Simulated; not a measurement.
# O2Na5SNi, PBE +U: a self-consistent calculation at fixed positions

Program: an electronic-structure code (development build), plane waves with its own PAW datasets. The cell is strained, with displaced atoms. It was generated, and needn't be a real material.

## Input

Lengths are in Å, energies in eV and positions fractional. Keys for the starting density, mixing and convergence are left out.

```yaml
crystal:
  lattice:
    - [4.667109, -0.025723, 0.053111]
    - [-0.025723, 4.63458, 0.052462]
    - [0.094371, 0.093217, 8.242083]
  atoms:
    - { symbol: O, position: [0.978541, 0.00607, 0.219649] }
    - { symbol: O, position: [0.009175, 0.01374, 0.779403] }
    - { symbol: Na, position: [0.007073, 0.486806, 0.264458] }
    - { symbol: Na, position: [0.503439, 0.000469, 0.253886] }
    - { symbol: Na, position: [7.8e-05, 0.503725, 0.753048] }
    - { symbol: Na, position: [0.519071, 0.001372, 0.746659] }
    - { symbol: S, position: [0.536108, 0.493625, 0.49214] }
    - { symbol: Na, position: [0.004964, 0.007207, 0.498268] }
    - { symbol: Ni, position: [0.9992, 0.972456, 0.017075] }
kpoints:
  mp_grid: { grid: [4, 4, 3], shift: [0.0, 0.5, 0.5] }
magnetization:
  spin_polarized: true
scf:
  occupations: { method: fermi_dirac }
hamiltonian:
  pseudopotentials: { kind: paw }
  xc: pbe
  hubbard:
    projectors: all-electron-ortho-atomic
    sites: [{ species: Ni, l: d, u: 4.54, j: 0.82 }]
basis:
  ecutwfc: 420
```

## Result

- Free energy: -15311.8031 eV per cell, -1701.3115 eV per atom (its zero depends on the PAW datasets)
- Energy extrapolated to zero smearing: -15311.8030 eV per cell
- Valence electrons: 81
- k-points at the start of the run: 24
- Spin: collinear
- Total spin moment of the cell: about 1.0 μB

Electrons near each atom are the smooth valence density's integral over a sphere (radii in Å: O 0.95, Na 1.40, S 1.32, Ni 1.38). The spheres may overlap, only waves up to 11 Å⁻¹ are summed, and the values aren't ionic charges. The spin moments are the program's own, from other spheres that don't overlap.

| Atom | Electrons | Spin moment, μB |
|---|---|---|
| O 1 | 5.73 | 0.06 |
| O 2 | 5.60 | 0.04 |
| Na 3 | 8.36 | 0.00 |
| Na 4 | 8.36 | 0.00 |
| Na 5 | 8.34 | 0.00 |
| Na 6 | 8.33 | 0.00 |
| S 7 | 5.23 | 0.00 |
| Na 8 | 8.33 | 0.00 |
| Ni 9 | 18.16 | 0.82 |

Eigenvalues of the Hubbard occupation matrices (spin up; spin down):

- Ni 9 3d: 0.81 0.99 0.99 0.99 1.00; 0.14 0.77 0.98 0.98 0.99

Long-wave Fourier components of the smooth valence density, as its integral over the cell times exp(-iG·r), in electrons:

| h k l | d, Å | Re | Im |
|---|---|---|---|
| 0 0 1 | 8.239 | 4.27 | -2.15 |
| 1 0 0 | 4.666 | 30.1 | 2.05 |
| 0 1 0 | 4.633 | 29.9 | 0.97 |
| 0 0 2 | 4.119 | -13.1 | -1.09 |
| 1 0 1 | 4.101 | 13.6 | -1.88 |
| 0 1 1 | 4.079 | 13.7 | 1.56 |
| 1 0 -1 | 4.021 | 13.4 | 0.81 |
| 0 1 -1 | 4.000 | 13.9 | 4.55 |
| 1 -1 0 | 3.307 | 5.93 | -0.51 |
| 1 1 0 | 3.269 | 5.72 | 2.10 |
| 1 0 2 | 3.124 | 9.12 | -2.16 |
| 0 1 2 | 3.114 | 9.04 | -1.58 |
| 1 1 1 | 3.073 | 6.58 | 1.74 |
| 1 -1 1 | 3.069 | 7.23 | -3.18 |

This state isn't known to be the ground state.
